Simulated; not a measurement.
# U2Se2, r2SCAN: a self-consistent calculation at fixed positions

Program: an electronic-structure code (development build), plane waves with its own PAW datasets. The cell matches entry 9008762 of the Crystallography Open Database, at 1.044 times its volume per atom.

## Input

Lengths are in Å, energies in eV and positions fractional. Keys for the starting density, mixing and convergence are left out.

```yaml
crystal:
  lattice:
    - [0.0, 2.91689583, 2.91689583]
    - [2.91689583, 0.0, 2.91689583]
    - [5.83379165, 5.83379165, 0.0]
  atoms:
    - { symbol: U, position: [0.0, 0.0, 0.0], spin: 2.0 }
    - { symbol: U, position: [0.0, 0.0, 0.5], spin: -2.0 }
    - { symbol: Se, position: [0.5, 0.5, 0.25] }
    - { symbol: Se, position: [0.5, 0.5, 0.75] }
kpoints:
  mp_grid: { grid: [5, 5, 3], shift: [0.0, 0.0, 0.5] }
magnetization:
  spin_polarized: true
scf:
  occupations: { method: fermi_dirac }
hamiltonian:
  pseudopotentials: { kind: paw }
  xc: r2scan
basis:
  ecutwfc: 500
```

## Result

- Free energy: -39160.2488 eV per cell, -9790.0622 eV per atom (its zero depends on the PAW datasets)
- Energy extrapolated to zero smearing: -39160.1919 eV per cell
- Valence electrons: 60
- k-points at the start of the run: 38 (the crystal's symmetry wasn't imposed)
- Spin: collinear
- Total spin moment of the cell: about 0.0 μB

Electrons near each atom are the smooth valence density's integral over a sphere (radii in Å: U 1.40, Se 1.40). The spheres may overlap, only waves up to 11 Å⁻¹ are summed, and the values aren't ionic charges. The spin moments are the program's own, from other spheres that don't overlap.

| Atom | Electrons | Spin moment, μB |
|---|---|---|
| U 1 | 10.99 | 2.48 |
| U 2 | 10.99 | -2.49 |
| Se 3 | 15.37 | 0.00 |
| Se 4 | 15.37 | 0.00 |

Long-wave Fourier components of the smooth valence density, as the integral over the cell of the density times exp(-iG·r), in electrons:

| h k l | d, Å | Re | Im |
|---|---|---|---|
| 0 1 0 | 3.368 | -10.3 | 0.00 |
| 1 0 0 | 3.368 | -10.3 | 0.00 |
| 1 1 2 | 3.368 | -10.3 | 0.00 |
| 0 0 2 | 3.368 | -10.3 | 0.00 |
| 1 1 0 | 2.917 | 32.0 | 0.00 |
| 0 1 2 | 2.917 | 32.0 | 0.00 |
| 1 0 2 | 2.917 | 32.0 | 0.00 |
| 1 2 2 | 2.063 | 20.8 | 0.00 |
| 1 -1 0 | 2.063 | 20.8 | 0.00 |
| 2 1 2 | 2.063 | 20.8 | 0.00 |
| 0 1 -2 | 2.063 | 20.8 | 0.00 |
| 1 0 -2 | 2.063 | 20.8 | 0.00 |
| 1 1 4 | 2.063 | 20.8 | 0.00 |
| 2 2 2 | 1.759 | -10.9 | 0.00 |

This state isn't known to be the ground state. An open f shell has many self-consistent states, and a run often ends in a higher one.
